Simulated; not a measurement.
# La4O4Te2, a composed functional: a self-consistent calculation at fixed positions

Program: an electronic-structure code (development build), plane waves with its own PAW datasets. The cell is strained, with displaced atoms. It was generated, and needn't be a real material.

## Input

Lengths are in Å, energies in eV and positions fractional. Keys for the starting density, mixing and convergence are left out.

```yaml
crystal:
  lattice:
    - [-2.055857, 1.922251, 6.514127]
    - [3.943702, -0.050223, -0.037039]
    - [-0.100446, 7.985614, -0.124854]
  atoms:
    - { symbol: La, position: [0.692387, 0.333054, 0.318087] }
    - { symbol: La, position: [0.695337, 0.33789, 0.828728] }
    - { symbol: La, position: [0.296355, 0.630128, 0.18174] }
    - { symbol: La, position: [0.298424, 0.657922, 0.671783] }
    - { symbol: O, position: [0.500641, 0.237602, 0.62898] }
    - { symbol: O, position: [0.491964, 0.255364, 0.139779] }
    - { symbol: O, position: [0.524603, 0.767149, 0.880336] }
    - { symbol: O, position: [0.498938, 0.739312, 0.387265] }
    - { symbol: Te, position: [0.990077, 0.982823, 0.007054] }
    - { symbol: Te, position: [0.993347, 0.021617, 0.50786] }
kpoints:
  mp_grid: { grid: [3, 5, 3], shift: [0.0, 0.5, 0.0] }
magnetization:
  spin_polarized: false
scf:
  occupations: { method: fermi_dirac }
  lower_state_search: "off"
hamiltonian:
  pseudopotentials: { kind: paw }
  xc: { exchange: { b88: 0.57, rpw86: 0.43 }, correlation: lda }
basis:
  ecutwfc: 420
```

## Result

- Free energy: -41893.4951 eV per cell, -4189.3495 eV per atom (its zero depends on the PAW datasets)
- Energy extrapolated to zero smearing: -41893.4951 eV per cell
- Valence electrons: 100
- k-points at the start of the run: 23
- Spin: not polarised

Electrons near each atom are the smooth valence density's integral over a sphere (radii in Å: La 1.40, O 0.95, Te 1.40). The spheres may overlap, only waves up to 11 Å⁻¹ are summed, and the values aren't ionic charges.

| Atom | Electrons |
|---|---|
| La 1 | 8.37 |
| La 2 | 8.40 |
| La 3 | 8.30 |
| La 4 | 8.31 |
| O 5 | 5.76 |
| O 6 | 5.80 |
| O 7 | 5.77 |
| O 8 | 5.78 |
| Te 9 | 14.38 |
| Te 10 | 14.38 |

Long-wave Fourier components of the smooth valence density, as the integral over the cell of the density times exp(-iG·r), in electrons:

| h k l | d, Å | Re | Im |
|---|---|---|---|
| 0 0 1 | 7.699 | -0.44 | -0.50 |
| 1 0 0 | 6.524 | -5.67 | 1.80 |
| 1 0 1 | 5.791 | -0.36 | 1.99 |
| 1 0 -1 | 4.432 | 1.43 | 1.16 |
| 0 0 2 | 3.850 | 8.99 | -2.08 |
| 1 -1 0 | 3.794 | 9.65 | 1.96 |
| 1 0 2 | 3.783 | 9.19 | -1.19 |
| 0 1 0 | 3.754 | 10.3 | -1.23 |
| 1 -1 1 | 3.540 | 0.90 | -3.61 |
| 0 1 1 | 3.454 | -0.87 | 3.72 |
| 2 0 1 | 3.338 | 0.56 | -0.66 |
| 0 1 -1 | 3.300 | 0.78 | 0.33 |
| 1 -1 -1 | 3.281 | 0.97 | -1.47 |
| 2 0 0 | 3.262 | 24.6 | 0.31 |

This state isn't known to be the ground state.
